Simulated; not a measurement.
# MgRbAg3PbOSr3, a composed functional: a self-consistent calculation at fixed positions

Program: an electronic-structure code (development build), plane waves with its own PAW datasets. The cell is a stack of two films. It was generated, and needn't be a real material.

## Input

Lengths are in Å, energies in eV and positions fractional. Keys for the starting density, mixing and convergence are left out.

```yaml
crystal:
  lattice:
    - [5.132566, 0.018743, -0.011792]
    - [-0.018743, -5.111629, -0.010548]
    - [-0.025371, 0.022695, 10.937258]
  atoms:
    - { symbol: Mg, position: [0.916306, 0.322787, 0.104178] }
    - { symbol: Rb, position: [0.404042, 0.786451, 0.341337] }
    - { symbol: Ag, position: [0.913654, 0.272816, 0.345964] }
    - { symbol: Ag, position: [0.786441, 0.833734, 0.130997] }
    - { symbol: Ag, position: [0.340826, 0.24076, 0.12222] }
    - { symbol: Pb, position: [0.188963, 0.205023, 0.632245] }
    - { symbol: O, position: [0.748362, 0.735568, 0.847425] }
    - { symbol: Sr, position: [0.72954, 0.161475, 0.863292] }
    - { symbol: Sr, position: [0.218055, 0.764239, 0.876899] }
    - { symbol: Sr, position: [0.733012, 0.71571, 0.614924] }
kpoints:
  mp_grid: { grid: [4, 4, 2], shift: [0.5, 0.0, 0.0] }
magnetization:
  spin_polarized: false
scf:
  occupations: { method: fermi_dirac }
  lower_state_search: "off"
hamiltonian:
  pseudopotentials: { kind: paw }
  xc: { exchange: r2scan, correlation: pbe }
basis:
  ecutwfc: 500
```

## Result

- Free energy: -51167.4825 eV per cell, -5116.7483 eV per atom (its zero depends on the PAW datasets)
- Energy extrapolated to zero smearing: -51167.4140 eV per cell
- Valence electrons: 126
- k-points at the start of the run: 16
- Spin: not polarised

Electrons near each atom are the smooth valence density's integral over a sphere (radii in Å: Mg 1.40, Rb 1.40, Ag 1.40, Pb 1.40, O 0.95, Sr 1.40). The spheres may overlap, only waves up to 11 Å⁻¹ are summed, and the values aren't ionic charges.

| Atom | Electrons |
|---|---|
| Mg 1 | 9.33 |
| Rb 2 | 7.50 |
| Ag 3 | 17.95 |
| Ag 4 | 18.05 |
| Ag 5 | 18.08 |
| Pb 6 | 12.07 |
| O 7 | 5.68 |
| Sr 8 | 8.21 |
| Sr 9 | 8.04 |
| Sr 10 | 8.01 |

Long-wave Fourier components of the smooth valence density, as its integral over the cell times exp(-iG·r), in electrons:

| h k l | d, Å | Re | Im |
|---|---|---|---|
| 0 0 1 | 10.937 | 18.6 | -20.0 |
| 0 0 2 | 5.468 | -10.2 | -18.7 |
| 1 0 0 | 5.132 | 14.9 | 13.7 |
| 0 1 0 | 5.112 | 10.1 | -16.9 |
| 1 0 -1 | 4.655 | -10.9 | 11.3 |
| 0 1 -1 | 4.638 | 20.3 | 3.40 |
| 1 0 1 | 4.638 | 1.57 | 0.66 |
| 0 1 1 | 4.623 | -9.80 | 4.31 |
| 1 0 -2 | 3.751 | 4.61 | -6.56 |
| 0 1 -2 | 3.742 | 7.12 | 4.20 |
| 1 0 2 | 3.734 | -8.12 | -0.09 |
| 0 1 2 | 3.727 | -10.7 | -3.63 |
| 0 0 3 | 3.646 | -7.81 | -12.1 |
| 1 -1 0 | 3.635 | 15.1 | 15.2 |

This state isn't known to be the ground state.
